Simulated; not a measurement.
# WCu2S4, LDA: a self-consistent calculation at fixed positions

Program: an electronic-structure code (development build), plane waves with its own PAW datasets. The cell matches entry 7117863 of the Crystallography Open Database, at 1.009 times its volume per atom.

## Input

Lengths are in Å, energies in eV and positions fractional. Keys for the starting density, mixing and convergence are left out.

```yaml
crystal:
  lattice:
    - [0.0, 5.460991, 0.0]
    - [5.460991, 0.0, 0.0]
    - [2.730495, 2.730495, -5.049803]
  atoms:
    - { symbol: W, position: [0.0, 0.0, 0.0] }
    - { symbol: Cu, position: [0.0, 0.5, 0.0] }
    - { symbol: Cu, position: [0.5, 0.0, 0.0] }
    - { symbol: S, position: [0.357, 0.357, 0.7622] }
    - { symbol: S, position: [0.643, 0.1192, 0.2378] }
    - { symbol: S, position: [0.8808, 0.8808, 0.7622] }
    - { symbol: S, position: [0.1192, 0.643, 0.2378] }
kpoints:
  mp_grid: { grid: [4, 4, 4], shift: [0.0, 0.0, 0.5] }
magnetization:
  spin_polarized: false
scf:
  occupations: { method: fermi_dirac }
  lower_state_search: "off"
hamiltonian:
  pseudopotentials: { kind: paw }
  xc: lda
basis:
  ecutwfc: 420
```

## Result

- Free energy: -26722.2620 eV per cell, -3817.4660 eV per atom (its zero depends on the PAW datasets)
- Energy extrapolated to zero smearing: -26722.2617 eV per cell
- Valence electrons: 76
- k-points at the start of the run: 11
- Spin: not polarised

Electrons near each atom are the smooth valence density's integral over a sphere (radii in Å: W 1.40, Cu 1.40, S 1.32). The spheres may overlap, only waves up to 11 Å⁻¹ are summed, and the values aren't ionic charges.

| Atom | Electrons |
|---|---|
| W 1 | 13.10 |
| Cu 2 | 18.98 |
| Cu 3 | 18.98 |
| S 4 | 5.51 |
| S 5 | 5.51 |
| S 6 | 5.51 |
| S 7 | 5.51 |

Long-wave Fourier components of the smooth valence density, as its integral over the cell times exp(-iG·r), in electrons:

| h k l | d, Å | Re | Im |
|---|---|---|---|
| 0 0 1 | 5.050 | 46.3 | 0.00 |
| 0 1 0 | 4.804 | 11.5 | 0.00 |
| 0 1 1 | 4.804 | 11.5 | 0.00 |
| 1 0 0 | 4.804 | 11.5 | 0.00 |
| 1 0 1 | 4.804 | 11.5 | 0.00 |
| 1 -1 0 | 3.861 | -22.6 | 0.00 |
| 1 1 1 | 3.861 | -22.6 | 0.00 |
| 1 1 0 | 3.067 | -21.9 | 10.7 |
| 1 1 2 | 3.067 | -21.9 | -10.7 |
| 1 -1 1 | 3.067 | -21.9 | 10.7 |
| 1 -1 -1 | 3.067 | -21.9 | -10.7 |
| 0 1 2 | 2.866 | 6.42 | 0.00 |
| 0 1 -1 | 2.866 | 6.42 | 0.00 |
| 1 0 2 | 2.866 | 6.42 | 0.00 |

This state isn't known to be the ground state.
